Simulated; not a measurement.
# Cs2Cl6YRb, a composed functional: a self-consistent calculation at fixed positions

Program: an electronic-structure code (development build), plane waves with its own PAW datasets. The cell is a known structure type with other elements put in, then strained and with its atoms displaced. It was generated, and needn't be a real material.

## Input

Lengths are in Å, energies in eV and positions fractional. Keys for the starting density, mixing and convergence are left out.

```yaml
crystal:
  lattice:
    - [-0.030256, 5.263473, 5.303618]
    - [5.675546, -0.205041, 5.478403]
    - [5.718796, 5.481507, -0.24829]
  atoms:
    - { symbol: Cs, position: [0.245343, 0.245372, 0.26134] }
    - { symbol: Cs, position: [0.749117, 0.756439, 0.752509] }
    - { symbol: Cl, position: [0.781632, 0.241554, 0.221988] }
    - { symbol: Cl, position: [0.223411, 0.762313, 0.231072] }
    - { symbol: Cl, position: [0.214364, 0.79192, 0.776156] }
    - { symbol: Cl, position: [0.796095, 0.208861, 0.778248] }
    - { symbol: Cl, position: [0.216859, 0.240048, 0.784982] }
    - { symbol: Cl, position: [0.786207, 0.772147, 0.234916] }
    - { symbol: "Y", position: [0.005911, 0.001995, 0.99966] }
    - { symbol: Rb, position: [0.480946, 0.522768, 0.492579] }
kpoints:
  mp_grid: { grid: [2, 2, 2], shift: [0, 0, 0] }
magnetization:
  spin_polarized: false
scf:
  occupations: { method: fermi_dirac }
hamiltonian:
  pseudopotentials: { kind: paw }
  xc:
    exchange: pbe
    correlation: pbe
    exx: { coeff: 0.109, omega: 0.326 }
total_charge: 1
basis:
  ecutwfc: 420
```

## Result

The hybrid ran on the mesh above. Its free energy and density were then corrected to a 3×3×3 mesh, by adding the change that a PBE run showed between the two meshes.

- Free energy: -24965.0059 eV per cell, -2496.5006 eV per atom (its zero depends on the PAW datasets)
- Valence electrons: 79
- k-points at the start of the run: 8
- Spin: not polarised

Electrons near each atom are the smooth valence density's integral over a sphere (radii in Å: Cs 1.40, Cl 1.28, Y 1.40, Rb 1.40). The spheres may overlap, only waves up to 11 Å⁻¹ are summed, and the values aren't ionic charges.

| Atom | Electrons |
|---|---|
| Cs 1 | 6.66 |
| Cs 2 | 6.65 |
| Cl 3 | 6.17 |
| Cl 4 | 6.24 |
| Cl 5 | 6.23 |
| Cl 6 | 6.25 |
| Cl 7 | 6.22 |
| Cl 8 | 6.21 |
| Y 9 | 9.14 |
| Rb 10 | 7.49 |

Long-wave Fourier components of the smooth valence density, as its integral over the cell times exp(-iG·r), in electrons:

| h k l | d, Å | Re | Im |
|---|---|---|---|
| 0 0 1 | 6.625 | 7.09 | -0.48 |
| 0 1 0 | 6.558 | 7.37 | 0.85 |
| 1 0 0 | 6.275 | 9.71 | -1.35 |
| 1 1 1 | 6.231 | 7.16 | -0.93 |
| 0 1 1 | 5.712 | 15.0 | 0.52 |
| 1 1 0 | 5.503 | 14.9 | -0.92 |
| 1 0 1 | 5.463 | 15.1 | 1.51 |
| 0 1 -1 | 4.035 | 12.9 | -3.23 |
| 1 0 -1 | 3.989 | 13.4 | -0.15 |
| 1 1 2 | 3.951 | 12.8 | -1.23 |
| 1 -1 0 | 3.945 | 13.2 | 2.04 |
| 1 2 1 | 3.937 | 12.8 | 2.58 |
| 2 1 1 | 3.736 | 12.7 | 0.93 |
| 0 1 2 | 3.458 | 0.12 | 0.33 |

This state isn't known to be the ground state.
